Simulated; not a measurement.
# KCd15S16, r2SCAN: a self-consistent calculation at fixed positions

Program: an electronic-structure code (development build), plane waves with its own PAW datasets. The cell is a crystal's, with a point defect. It was generated, and needn't be a real material.

## Input

Lengths are in Å, energies in eV and positions fractional. Keys for the starting density, mixing and convergence are left out.

```yaml
crystal:
  lattice:
    - [-5.84888768, 5.84888768, 5.84888768]
    - [5.84888768, -5.84888768, 5.84888768]
    - [5.84888768, 5.84888768, -5.84888768]
  atoms:
    - { symbol: K, position: [0.0, 0.0, 0.0] }
    - { symbol: Cd, position: [0.0, 0.25, 0.75] }
    - { symbol: Cd, position: [0.0, 0.5, 0.5] }
    - { symbol: Cd, position: [0.0, 0.75, 0.25] }
    - { symbol: Cd, position: [0.25, 0.0, 0.75] }
    - { symbol: Cd, position: [0.25, 0.25, 0.5] }
    - { symbol: Cd, position: [0.25, 0.5, 0.25] }
    - { symbol: Cd, position: [0.25, 0.75, 0.0] }
    - { symbol: Cd, position: [0.5, 0.0, 0.5] }
    - { symbol: Cd, position: [0.5, 0.25, 0.25] }
    - { symbol: Cd, position: [0.5, 0.5, 0.0] }
    - { symbol: Cd, position: [0.5, 0.75, 0.75] }
    - { symbol: Cd, position: [0.75, 0.0, 0.25] }
    - { symbol: Cd, position: [0.75, 0.25, 0.0] }
    - { symbol: Cd, position: [0.75, 0.5, 0.75] }
    - { symbol: Cd, position: [0.75, 0.75, 0.5] }
    - { symbol: S, position: [0.258397998, 0.258397998, 0.258397998], spin: 0.25 }
    - { symbol: S, position: [0.25, 0.5, 0.0] }
    - { symbol: S, position: [0.25, 0.75, 0.75] }
    - { symbol: S, position: [0.25, 0.0, 0.5] }
    - { symbol: S, position: [0.5, 0.25, 0.0] }
    - { symbol: S, position: [0.5, 0.5, 0.75] }
    - { symbol: S, position: [0.5, 0.75, 0.5] }
    - { symbol: S, position: [0.5, 0.0, 0.25] }
    - { symbol: S, position: [0.75, 0.25, 0.75] }
    - { symbol: S, position: [0.75, 0.5, 0.5] }
    - { symbol: S, position: [0.75, 0.75, 0.25] }
    - { symbol: S, position: [0.741602002, 0.0, 0.0], spin: 0.25 }
    - { symbol: S, position: [0.0, 0.25, 0.5] }
    - { symbol: S, position: [0.0, 0.5, 0.25] }
    - { symbol: S, position: [0.0, 0.741602002, 0.0], spin: 0.25 }
    - { symbol: S, position: [0.0, 0.0, 0.741602002], spin: 0.25 }
kpoints:
  mp_grid: { grid: [2, 2, 2], shift: [0.0, 0.0, 0.0] }
magnetization:
  spin_polarized: true
scf:
  occupations: { method: fermi_dirac }
hamiltonian:
  pseudopotentials: { kind: paw }
  xc: r2scan
basis:
  ecutwfc: 500
```

## Result

- Free energy: -140081.9954 eV per cell, -4377.5624 eV per atom (its zero depends on the PAW datasets)
- Energy extrapolated to zero smearing: -140081.8694 eV per cell
- Valence electrons: 405
- k-points at the start of the run: 3
- Spin: collinear, with every site's spin moment under 0.01 μB

Electrons near each atom are the smooth valence density's integral over a sphere (radii in Å: K 1.40, Cd 1.40, S 1.32). The spheres may overlap, only waves up to 11 Å⁻¹ are summed, and the values aren't ionic charges.

| Atom | Electrons |
|---|---|
| K 1 | 8.12 |
| Cd 2 | 18.75 |
| Cd 3 | 18.74 |
| Cd 4 | 18.75 |
| Cd 5 | 18.75 |
| Cd 6 | 18.75 |
| Cd 7 | 18.75 |
| Cd 8 | 18.75 |
| Cd 9 | 18.74 |
| Cd 10 | 18.75 |
| Cd 11 | 18.74 |
| Cd 12 | 18.75 |
| Cd 13 | 18.75 |
| Cd 14 | 18.75 |
| Cd 15 | 18.75 |
| Cd 16 | 18.75 |
| S 17 | 5.41 |
| S 18 | 5.39 |
| S 19 | 5.39 |
| S 20 | 5.39 |
| S 21 | 5.39 |
| S 22 | 5.39 |
| S 23 | 5.39 |
| S 24 | 5.39 |
| S 25 | 5.39 |
| S 26 | 5.39 |
| S 27 | 5.39 |
| S 28 | 5.41 |
| S 29 | 5.39 |
| S 30 | 5.39 |
| S 31 | 5.41 |
| S 32 | 5.41 |

Long-wave Fourier components of the smooth valence density, as its integral over the cell times exp(-iG·r), in electrons:

| h k l | d, Å | Re | Im |
|---|---|---|---|
| 0 0 1 | 8.272 | -11.1 | 0.00 |
| 0 1 0 | 8.272 | -11.1 | 0.00 |
| 0 1 -1 | 8.272 | -11.1 | 0.00 |
| 1 0 0 | 8.272 | -11.1 | 0.00 |
| 1 0 -1 | 8.272 | -11.1 | 0.00 |
| 1 -1 0 | 8.272 | -11.1 | 0.00 |
| 1 1 -1 | 5.849 | -11.3 | 0.00 |
| 1 -1 1 | 5.849 | -11.3 | 0.00 |
| 1 -1 -1 | 5.849 | -11.3 | 0.00 |
| 0 1 1 | 4.776 | -10.2 | 0.58 |
| 0 1 -2 | 4.776 | -10.2 | 0.58 |
| 0 2 -1 | 4.776 | -10.2 | -0.58 |
| 1 0 1 | 4.776 | -10.2 | 0.58 |
| 1 0 -2 | 4.776 | -10.2 | 0.58 |

This state isn't known to be the ground state.
